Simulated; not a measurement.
# Nd2Cu2O2S2, PBE: a self-consistent calculation at fixed positions

Program: an electronic-structure code (development build), plane waves with its own PAW datasets. The cell matches entry 1532331 of the Crystallography Open Database, at 0.990 times its volume per atom.

## Input

Lengths are in Å, energies in eV and positions fractional. Keys for the starting density, mixing and convergence are left out.

```yaml
crystal:
  lattice:
    - [3.906112, 0.0, 0.0]
    - [0.0, 3.906112, 0.0]
    - [0.0, 0.0, 8.399197]
  atoms:
    - { symbol: Nd, position: [0.25, 0.25, 0.1444] }
    - { symbol: Nd, position: [0.75, 0.75, 0.8556] }
    - { symbol: Cu, position: [0.25, 0.75, 0.5] }
    - { symbol: Cu, position: [0.75, 0.25, 0.5] }
    - { symbol: O, position: [0.25, 0.75, 0.0] }
    - { symbol: O, position: [0.75, 0.25, 0.0] }
    - { symbol: S, position: [0.25, 0.25, 0.666] }
    - { symbol: S, position: [0.75, 0.75, 0.334] }
kpoints:
  mp_grid: { grid: [5, 5, 2], shift: [0.5, 0.5, 0.0] }
magnetization:
  spin_polarized: false
scf:
  occupations: { method: fermi_dirac }
  lower_state_search: "off"
hamiltonian:
  pseudopotentials: { kind: paw }
  xc: pbe
basis:
  ecutwfc: 420
```

## Result

- Free energy: -30858.8728 eV per cell, -3857.3591 eV per atom (its zero depends on the PAW datasets)
- Energy extrapolated to zero smearing: -30858.2844 eV per cell
- Valence electrons: 90
- k-points at the start of the run: 12
- Spin: not polarised

Electrons near each atom are the smooth valence density's integral over a sphere (radii in Å: Nd 1.40, Cu 1.40, O 0.95, S 1.32). The spheres may overlap, only waves up to 11 Å⁻¹ are summed, and the values aren't ionic charges.

| Atom | Electrons |
|---|---|
| Nd 1 | 11.64 |
| Nd 2 | 11.64 |
| Cu 3 | 18.68 |
| Cu 4 | 18.68 |
| O 5 | 5.71 |
| O 6 | 5.71 |
| S 7 | 5.44 |
| S 8 | 5.44 |

Long-wave Fourier components of the smooth valence density, as its integral over the cell times exp(-iG·r), in electrons:

| h k l | d, Å | Re | Im |
|---|---|---|---|
| 0 0 1 | 8.399 | -15.0 | 0.00 |
| 0 0 2 | 4.200 | 35.0 | 0.00 |
| 0 1 1 | 3.542 | -6.60 | 0.00 |
| 0 1 -1 | 3.542 | 6.60 | 0.00 |
| 1 0 1 | 3.542 | -6.60 | 0.00 |
| 1 0 -1 | 3.542 | 6.60 | 0.00 |
| 0 1 2 | 2.860 | -16.2 | 0.00 |
| 0 1 -2 | 2.860 | 16.2 | 0.00 |
| 1 0 2 | 2.860 | -16.2 | 0.00 |
| 1 0 -2 | 2.860 | 16.2 | 0.00 |
| 0 0 3 | 2.800 | -26.0 | 0.00 |
| 1 1 0 | 2.762 | 20.3 | 0.00 |
| 1 -1 0 | 2.762 | -20.3 | 0.00 |
| 1 1 1 | 2.624 | -23.7 | 0.00 |

This state isn't known to be the ground state.
